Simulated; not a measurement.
# Re2Ga2Si2, r2SCAN: a self-consistent calculation at fixed positions

Program: an electronic-structure code (development build), plane waves with its own PAW datasets. The cell is strained, with displaced atoms. It was generated, and needn't be a real material.

## Input

Lengths are in Å, energies in eV and positions fractional. Keys for the starting density, mixing and convergence are left out.

```yaml
crystal:
  lattice:
    - [3.241034, -0.009433, -0.007119]
    - [-0.009433, 3.220762, 0.003903]
    - [-0.017951, 0.009841, 8.119957]
  atoms:
    - { symbol: Re, position: [0.732466, 0.731263, 0.730704] }
    - { symbol: Re, position: [0.231912, 0.224736, 0.271862] }
    - { symbol: Ga, position: [0.248753, 0.258032, 0.914344] }
    - { symbol: Ga, position: [0.722646, 0.748353, 0.079397] }
    - { symbol: Si, position: [0.777977, 0.737218, 0.40336] }
    - { symbol: Si, position: [0.256918, 0.230152, 0.565099] }
kpoints:
  mp_grid: { grid: [6, 6, 3], shift: [0.5, 0.0, 0.0] }
magnetization:
  spin_polarized: false
scf:
  occupations: { method: fermi_dirac }
  lower_state_search: "off"
hamiltonian:
  pseudopotentials: { kind: paw }
  xc: r2scan
basis:
  ecutwfc: 500
```

## Result

- Free energy: -30621.7235 eV per cell, -5103.6206 eV per atom (its zero depends on the PAW datasets)
- Energy extrapolated to zero smearing: -30621.7166 eV per cell
- Valence electrons: 64
- k-points at the start of the run: 54
- Spin: not polarised

Electrons near each atom are the smooth valence density's integral over a sphere (radii in Å: Re 1.40, Ga 1.40, Si 1.40). The spheres may overlap, only waves up to 11 Å⁻¹ are summed, and the values aren't ionic charges.

| Atom | Electrons |
|---|---|
| Re 1 | 13.73 |
| Re 2 | 13.99 |
| Ga 3 | 12.37 |
| Ga 4 | 12.36 |
| Si 5 | 4.00 |
| Si 6 | 3.84 |

Long-wave Fourier components of the smooth valence density, as its integral over the cell times exp(-iG·r), in electrons:

| h k l | d, Å | Re | Im |
|---|---|---|---|
| 0 0 1 | 8.120 | 11.8 | -0.11 |
| 0 0 2 | 4.060 | -7.93 | 1.21 |
| 1 0 0 | 3.241 | -1.33 | -0.19 |
| 0 1 0 | 3.221 | -0.14 | 0.04 |
| 1 0 -1 | 3.015 | 4.96 | 1.56 |
| 1 0 1 | 3.006 | -7.83 | -0.91 |
| 0 1 1 | 2.996 | -6.83 | -1.95 |
| 0 1 -1 | 2.991 | 5.61 | 2.79 |
| 0 0 3 | 2.707 | 5.83 | -0.15 |
| 1 0 -2 | 2.538 | -17.3 | -1.51 |
| 1 0 2 | 2.527 | 15.8 | 2.03 |
| 0 1 2 | 2.526 | 16.2 | 0.40 |
| 0 1 -2 | 2.520 | -17.1 | 0.21 |
| 1 -1 0 | 2.291 | 27.3 | 1.24 |

This state isn't known to be the ground state.
